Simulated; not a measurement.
# Mn8F16, PBEsol: a self-consistent calculation at fixed positions

Program: an electronic-structure code (development build), plane waves with its own PAW datasets. The cell is disordered. It was generated, and needn't be a real material.

## Input

Lengths are in Å, energies in eV and positions fractional. Keys for the starting density, mixing and convergence are left out.

```yaml
crystal:
  lattice:
    - [6.437299, 0.652391, -0.789849]
    - [-0.567884, 6.639075, -0.538219]
    - [-0.773477, 1.026856, 7.359734]
  atoms:
    - { symbol: Mn, position: [0.819853, 0.9773, 0.817426] }
    - { symbol: Mn, position: [0.327644, 0.477791, 0.31315] }
    - { symbol: Mn, position: [0.313164, 0.21873, 0.993735] }
    - { symbol: Mn, position: [0.078231, 0.59129, 0.818221] }
    - { symbol: Mn, position: [0.016215, 0.311658, 0.52099] }
    - { symbol: Mn, position: [0.773173, 0.265804, 0.105131] }
    - { symbol: Mn, position: [0.911836, 0.668825, 0.147838] }
    - { symbol: Mn, position: [0.659906, 0.969183, 0.390152] }
    - { symbol: F, position: [0.415792, 0.796519, 0.172008] }
    - { symbol: F, position: [0.165316, 0.933795, 0.139332] }
    - { symbol: F, position: [0.278586, 0.648861, 0.579195] }
    - { symbol: F, position: [0.24054, 0.887158, 0.919198] }
    - { symbol: F, position: [0.304529, 0.960796, 0.661072] }
    - { symbol: F, position: [0.13018, 0.155511, 0.271777] }
    - { symbol: F, position: [0.440669, 0.547143, 0.802741] }
    - { symbol: F, position: [0.671609, 0.246071, 0.580829] }
    - { symbol: F, position: [0.044577, 0.95281, 0.501273] }
    - { symbol: F, position: [0.69722, 0.515937, 0.41232] }
    - { symbol: F, position: [0.759261, 0.694231, 0.609464] }
    - { symbol: F, position: [0.638665, 0.356919, 0.785577] }
    - { symbol: F, position: [0.55849, 0.576127, 0.117431] }
    - { symbol: F, position: [0.710597, 0.628295, 0.838917] }
    - { symbol: F, position: [0.944901, 0.972179, 0.247295] }
    - { symbol: F, position: [0.362939, 0.139877, 0.452892] }
kpoints:
  mp_grid: { grid: [3, 3, 3], shift: [0.5, 0.0, 0.0] }
magnetization:
  spin_polarized: false
scf:
  occupations: { method: fermi_dirac }
  lower_state_search: "off"
hamiltonian:
  pseudopotentials: { kind: paw }
  xc: pbesol
basis:
  ecutwfc: 420
```

## Result

- Free energy: -43693.4102 eV per cell, -1820.5588 eV per atom (its zero depends on the PAW datasets)
- Energy extrapolated to zero smearing: -43692.3132 eV per cell
- Valence electrons: 232
- k-points at the start of the run: 14
- Spin: not polarised

Electrons near each atom are the smooth valence density's integral over a sphere (radii in Å: Mn 1.40, F 0.96). The spheres may overlap, only waves up to 11 Å⁻¹ are summed, and the values aren't ionic charges.

| Atom | Electrons |
|---|---|
| Mn 1 | 13.61 |
| Mn 2 | 13.65 |
| Mn 3 | 13.63 |
| Mn 4 | 13.70 |
| Mn 5 | 13.64 |
| Mn 6 | 13.77 |
| Mn 7 | 13.78 |
| Mn 8 | 13.66 |
| F 9 | 6.56 |
| F 10 | 6.59 |
| F 11 | 6.52 |
| F 12 | 6.55 |
| F 13 | 6.48 |
| F 14 | 6.62 |
| F 15 | 6.53 |
| F 16 | 6.55 |
| F 17 | 6.54 |
| F 18 | 6.57 |
| F 19 | 6.57 |
| F 20 | 6.55 |
| F 21 | 6.56 |
| F 22 | 6.56 |
| F 23 | 6.64 |
| F 24 | 6.56 |

Long-wave Fourier components of the smooth valence density, as its integral over the cell times exp(-iG·r), in electrons:

| h k l | d, Å | Re | Im |
|---|---|---|---|
| 0 0 1 | 7.289 | 0.04 | -9.58 |
| 0 1 0 | 6.665 | -2.05 | 0.19 |
| 1 0 0 | 6.371 | 9.90 | 4.20 |
| 1 0 -1 | 5.391 | 4.70 | -3.49 |
| 0 1 1 | 5.107 | -13.7 | 1.12 |
| 0 1 -1 | 4.749 | 2.60 | 17.0 |
| 1 1 0 | 4.700 | 10.7 | 3.29 |
| 1 -1 0 | 4.516 | 13.2 | -6.79 |
| 1 0 1 | 4.364 | -4.02 | -2.15 |
| 1 -1 -1 | 4.233 | -3.26 | -10.1 |
| 1 1 -1 | 4.151 | 14.2 | 1.73 |
| 1 1 1 | 3.776 | -0.54 | 3.29 |
| 0 0 2 | 3.644 | -5.00 | 0.97 |
| 1 -1 1 | 3.538 | 9.04 | -35.1 |

This state isn't known to be the ground state.
